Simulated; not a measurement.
# O2Sn2, r2SCAN: a self-consistent calculation at fixed positions

Program: an electronic-structure code (development build), plane waves with its own PAW datasets. The cell matches entry 4124667 of the Crystallography Open Database, at 1.020 times its volume per atom.

## Input

Lengths are in Å, energies in eV and positions fractional. Keys for the starting density, mixing and convergence are left out.

```yaml
crystal:
  lattice:
    - [3.82084626, 0.0, 0.0]
    - [0.0, 3.82084626, 0.0]
    - [0.0, 0.0, 4.84752255]
  atoms:
    - { symbol: O, position: [0.0, 0.0, 0.0] }
    - { symbol: O, position: [0.5, 0.5, 0.0] }
    - { symbol: Sn, position: [0.5, 0.0, 0.2356] }
    - { symbol: Sn, position: [0.0, 0.5, 0.7644] }
kpoints:
  mp_grid: { grid: [5, 5, 4], shift: [0.0, 0.0, 0.0] }
magnetization:
  spin_polarized: false
scf:
  occupations: { method: fermi_dirac, width: 0.0135 }
  lower_state_search: "off"
hamiltonian:
  pseudopotentials: { kind: paw }
  xc: r2scan
basis:
  ecutwfc: 500
```

## Result

- Free energy: -13214.6874 eV per cell, -3303.6719 eV per atom (its zero depends on the PAW datasets)
- Energy extrapolated to zero smearing: -13214.6874 eV per cell
- Valence electrons: 40
- k-points at the start of the run: 18
- Spin: not polarised

Electrons near each atom are the smooth valence density's integral over a sphere (radii in Å: O 0.95, Sn 1.40). The spheres may overlap, only waves up to 11 Å⁻¹ are summed, and the values aren't ionic charges.

| Atom | Electrons |
|---|---|
| O 1 | 5.73 |
| O 2 | 5.73 |
| Sn 3 | 12.19 |
| Sn 4 | 12.19 |

Long-wave Fourier components of the smooth valence density, as its integral over the cell times exp(-iG·r), in electrons:

| h k l | d, Å | Re | Im |
|---|---|---|---|
| 0 0 1 | 4.848 | 12.6 | 0.00 |
| 0 1 1 | 3.001 | 0.00 | -16.2 |
| 0 1 -1 | 3.001 | 0.00 | 16.2 |
| 1 0 1 | 3.001 | 0.00 | 16.2 |
| 1 0 -1 | 3.001 | 0.00 | -16.2 |
| 1 1 0 | 2.702 | -6.45 | 0.00 |
| 1 -1 0 | 2.702 | -6.45 | 0.00 |
| 0 0 2 | 2.424 | -5.25 | 0.00 |
| 1 1 1 | 2.360 | 6.50 | 0.00 |
| 1 1 -1 | 2.360 | 6.50 | 0.00 |
| 1 -1 1 | 2.360 | 6.50 | 0.00 |
| 1 -1 -1 | 2.360 | 6.50 | 0.00 |
| 0 1 2 | 2.047 | 0.00 | -1.83 |
| 0 1 -2 | 2.047 | 0.00 | 1.83 |

This state isn't known to be the ground state.
